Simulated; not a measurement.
# Ga2Rh2, PBE: a self-consistent calculation at fixed positions

Program: an electronic-structure code (development build), plane waves with its own PAW datasets. The cell is strained, with displaced atoms. It was generated, and needn't be a real material.

## Input

Lengths are in Å, energies in eV and positions fractional. Keys for the starting density, mixing and convergence are left out.

```yaml
crystal:
  lattice:
    - [6.019481, -0.168046, -0.019477]
    - [-0.084023, 2.99082, -0.03574]
    - [-0.009739, -0.03574, 2.957042]
  atoms:
    - { symbol: Ga, position: [0.005462, 0.002869, 0.019271] }
    - { symbol: Ga, position: [0.49461, 0.982816, 0.97094] }
    - { symbol: Rh, position: [0.260481, 0.510758, 0.548031] }
    - { symbol: Rh, position: [0.756378, 0.545506, 0.491111] }
kpoints:
  mp_grid: { grid: [3, 6, 6], shift: [0.0, 0.5, 0.5] }
magnetization:
  spin_polarized: false
scf:
  occupations: { method: fermi_dirac }
  lower_state_search: "off"
hamiltonian:
  pseudopotentials: { kind: paw }
  xc: pbe
basis:
  ecutwfc: 420
```

## Result

- Free energy: -20374.0522 eV per cell, -5093.5131 eV per atom (its zero depends on the PAW datasets)
- Energy extrapolated to zero smearing: -20374.0312 eV per cell
- Valence electrons: 60
- k-points at the start of the run: 54
- Spin: not polarised

Electrons near each atom are the smooth valence density's integral over a sphere (radii in Å: Ga 1.40, Rh 1.40). The spheres may overlap, only waves up to 11 Å⁻¹ are summed, and the values aren't ionic charges.

| Atom | Electrons |
|---|---|
| Ga 1 | 12.50 |
| Ga 2 | 12.60 |
| Rh 3 | 16.65 |
| Rh 4 | 16.55 |

Long-wave Fourier components of the smooth valence density, as the integral over the cell of the density times exp(-iG·r), in electrons:

| h k l | d, Å | Re | Im |
|---|---|---|---|
| 1 0 0 | 6.012 | -0.39 | -0.77 |
| 2 0 0 | 3.006 | -3.28 | 2.30 |
| 0 1 0 | 2.987 | -2.89 | 4.61 |
| 0 0 1 | 2.956 | -2.93 | 3.15 |
| 1 -1 0 | 2.737 | 2.43 | 0.81 |
| 1 0 -1 | 2.661 | -3.14 | 1.78 |
| 1 0 1 | 2.645 | 3.72 | -3.77 |
| 1 1 0 | 2.617 | -1.71 | -1.20 |
| 2 -1 0 | 2.181 | 29.7 | 0.39 |
| 0 1 -1 | 2.127 | 28.4 | -0.55 |
| 2 0 -1 | 2.116 | 28.7 | -0.21 |
| 2 0 1 | 2.100 | 27.6 | -2.76 |
| 0 1 1 | 2.076 | 27.3 | -3.09 |
| 2 1 0 | 2.062 | 27.3 | -3.24 |

This state isn't known to be the ground state.
